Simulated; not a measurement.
# O11Ba4Sb2Bi2, r2SCAN: a self-consistent calculation at fixed positions

Program: an electronic-structure code (development build), plane waves with its own PAW datasets. The cell is a crystal's, with a point defect. It was generated, and needn't be a real material.

## Input

Lengths are in Å, energies in eV and positions fractional. Keys for the starting density, mixing and convergence are left out.

```yaml
crystal:
  lattice:
    - [6.169723, 0.133057, -0.064636]
    - [0.197648, 10.983337, -0.170682]
    - [3.053696, 1.809606, 5.059207]
  atoms:
    - { symbol: O, position: [0.424012, 0.140764, 0.70009] }
    - { symbol: O, position: [0.879119, 0.641673, 0.751506] }
    - { symbol: O, position: [0.828593, 0.125, 0.267253] }
    - { symbol: O, position: [0.394615, 0.620911, 0.263727] }
    - { symbol: O, position: [0.685932, 0.362288, 0.214308] }
    - { symbol: O, position: [0.159971, 0.860519, 0.262228] }
    - { symbol: O, position: [0.573189, 0.839821, 0.321844] }
    - { symbol: O, position: [0.665291, 0.357776, 0.709623] }
    - { symbol: O, position: [0.148301, 0.893883, 0.723872] }
    - { symbol: O, position: [0.854075, 0.124342, 0.745792] }
    - { symbol: O, position: [0.324456, 0.647259, 0.784119] }
    - { symbol: Ba, position: [0.394908, 0.128206, 0.290576] }
    - { symbol: Ba, position: [0.965079, 0.624808, 0.225506] }
    - { symbol: Ba, position: [0.140797, 0.363196, 0.71505] }
    - { symbol: Ba, position: [0.612863, 0.882524, 0.738031] }
    - { symbol: Sb, position: [0.745797, 0.273432, 0.523495] }
    - { symbol: Sb, position: [0.27501, 0.729383, 0.489539] }
    - { symbol: Bi, position: [0.036407, 0.041624, 0.972825] }
    - { symbol: Bi, position: [0.511026, 0.508806, 0.998358] }
kpoints:
  mp_grid: { grid: [4, 2, 4], shift: [0.5, 0.0, 0.5] }
magnetization:
  spin_polarized: false
scf:
  occupations: { method: fermi_dirac, width: 0.0325 }
  lower_state_search: "off"
hamiltonian:
  pseudopotentials: { kind: paw }
  xc: r2scan
total_charge: 1
basis:
  ecutwfc: 500
```

## Result

- Free energy: -67945.2758 eV per cell, -3576.0671 eV per atom (its zero depends on the PAW datasets)
- Energy extrapolated to zero smearing: -67945.2653 eV per cell
- Valence electrons: 165
- k-points at the start of the run: 16
- Spin: not polarised

Electrons near each atom are the smooth valence density's integral over a sphere (radii in Å: O 0.95, Ba 1.40, Sb 1.40, Bi 1.40). The spheres may overlap, only waves up to 11 Å⁻¹ are summed, and the values aren't ionic charges.

| Atom | Electrons |
|---|---|
| O 1 | 5.68 |
| O 2 | 5.57 |
| O 3 | 5.62 |
| O 4 | 5.75 |
| O 5 | 5.63 |
| O 6 | 5.58 |
| O 7 | 5.69 |
| O 8 | 6.08 |
| O 9 | 5.50 |
| O 10 | 5.65 |
| O 11 | 5.73 |
| Ba 12 | 7.32 |
| Ba 13 | 7.34 |
| Ba 14 | 7.29 |
| Ba 15 | 7.27 |
| Sb 16 | 14.48 |
| Sb 17 | 13.67 |
| Bi 18 | 12.74 |
| Bi 19 | 12.66 |

Long-wave Fourier components of the smooth valence density, as its integral over the cell times exp(-iG·r), in electrons:

| h k l | d, Å | Re | Im |
|---|---|---|---|
| 0 1 0 | 10.438 | 1.17 | 1.03 |
| 1 0 0 | 5.333 | -7.44 | 0.47 |
| 0 1 1 | 5.287 | 4.83 | 1.46 |
| 1 0 1 | 5.230 | 5.07 | 5.36 |
| 0 2 0 | 5.219 | -9.80 | -12.6 |
| 0 0 1 | 5.117 | -9.04 | 8.59 |
| 1 1 1 | 5.093 | 1.91 | -8.21 |
| 1 -1 0 | 5.005 | -15.6 | -2.78 |
| 1 1 0 | 4.529 | 47.5 | -5.95 |
| 0 2 1 | 4.397 | 34.5 | -8.60 |
| 1 -1 1 | 4.347 | 37.1 | 3.01 |
| 1 2 1 | 4.120 | 0.58 | -2.19 |
| 0 1 -1 | 4.118 | -9.80 | -1.31 |
| 1 -2 0 | 3.983 | 12.2 | 4.10 |

This state isn't known to be the ground state.
